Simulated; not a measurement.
# BaGe2Fe2Se2, r2SCAN +U: a self-consistent calculation at fixed positions

Program: an electronic-structure code (development build), plane waves with its own PAW datasets. The cell is a crystal's, with a point defect. It was generated, and needn't be a real material.

## Input

Lengths are in Å, energies in eV and positions fractional. Keys for the starting density, mixing and convergence are left out.

```yaml
crystal:
  lattice:
    - [4.827544, -0.005244, 0.004185]
    - [-2.418313, 4.171101, -0.003188]
    - [0.010943, -2.781374, 9.125811]
  atoms:
    - { symbol: Ba, position: [0.006082, 0.019613, 0.015234] }
    - { symbol: Ge, position: [0.883434, 0.67458, 0.593951] }
    - { symbol: Fe, position: [0.187526, 0.240387, 0.426511] }
    - { symbol: Se, position: [0.460487, 0.869171, 0.293354] }
    - { symbol: Se, position: [0.615863, 0.140898, 0.71699] }
    - { symbol: Ge, position: [0.856038, 0.532982, 0.262487] }
    - { symbol: Fe, position: [0.230751, 0.493803, 0.751033] }
  symmetry: { detect: false, time_reversal: true }
kpoints:
  mp_grid: { grid: [4, 5, 2], shift: [0.5, 0.0, 0.5] }
magnetization:
  spin_polarized: true
scf:
  occupations: { method: fermi_dirac }
  lower_state_search: "off"
hamiltonian:
  pseudopotentials: { kind: paw }
  xc: r2scan
  hubbard:
    projectors: all-electron-ortho-atomic
    sites: [{ species: Fe, l: d, u_eff: 4.55 }]
total_charge: 1
basis:
  ecutwfc: 500
```

## Result

- Free energy: -34503.5127 eV per cell, -4929.0732 eV per atom (its zero depends on the PAW datasets)
- Energy extrapolated to zero smearing: -34503.4646 eV per cell
- Valence electrons: 101
- k-points at the start of the run: 20
- Spin: collinear
- Total spin moment of the cell: about 7.2 μB

Electrons near each atom are the smooth valence density's integral over a sphere (radii in Å: Ba 1.40, Ge 1.40, Fe 1.40, Se 1.40). The spheres may overlap, only waves up to 11 Å⁻¹ are summed, and the values aren't ionic charges. The spin moments are the program's own, from other spheres that don't overlap.

| Atom | Electrons | Spin moment, μB |
|---|---|---|
| Ba 1 | 7.27 | 0.01 |
| Ge 2 | 12.55 | -0.09 |
| Fe 3 | 14.68 | 3.81 |
| Se 4 | 14.94 | 0.01 |
| Se 5 | 14.89 | 0.00 |
| Ge 6 | 12.73 | -0.01 |
| Fe 7 | 15.00 | 3.13 |

Long-wave Fourier components of the smooth valence density, as its integral over the cell times exp(-iG·r), in electrons:

| h k l | d, Å | Re | Im |
|---|---|---|---|
| 0 0 1 | 9.125 | -24.3 | 2.06 |
| 0 0 2 | 4.562 | -30.4 | 2.30 |
| 1 -1 0 | 4.133 | -9.22 | 1.83 |
| 1 0 0 | 4.127 | 5.04 | -3.46 |
| 0 1 -1 | 4.121 | -4.78 | 8.25 |
| 1 -1 1 | 4.001 | -8.74 | 2.44 |
| 1 0 -1 | 3.991 | -2.28 | 3.41 |
| 0 1 0 | 3.987 | -6.34 | -2.33 |
| 1 -1 -1 | 3.566 | 3.41 | 6.97 |
| 1 0 1 | 3.565 | -0.80 | 1.91 |
| 0 1 -2 | 3.561 | 1.87 | -8.63 |
| 1 -1 2 | 3.326 | 21.2 | -3.11 |
| 1 0 -2 | 3.317 | 0.91 | 0.69 |
| 0 1 1 | 3.316 | 13.4 | -3.85 |

This state isn't known to be the ground state.
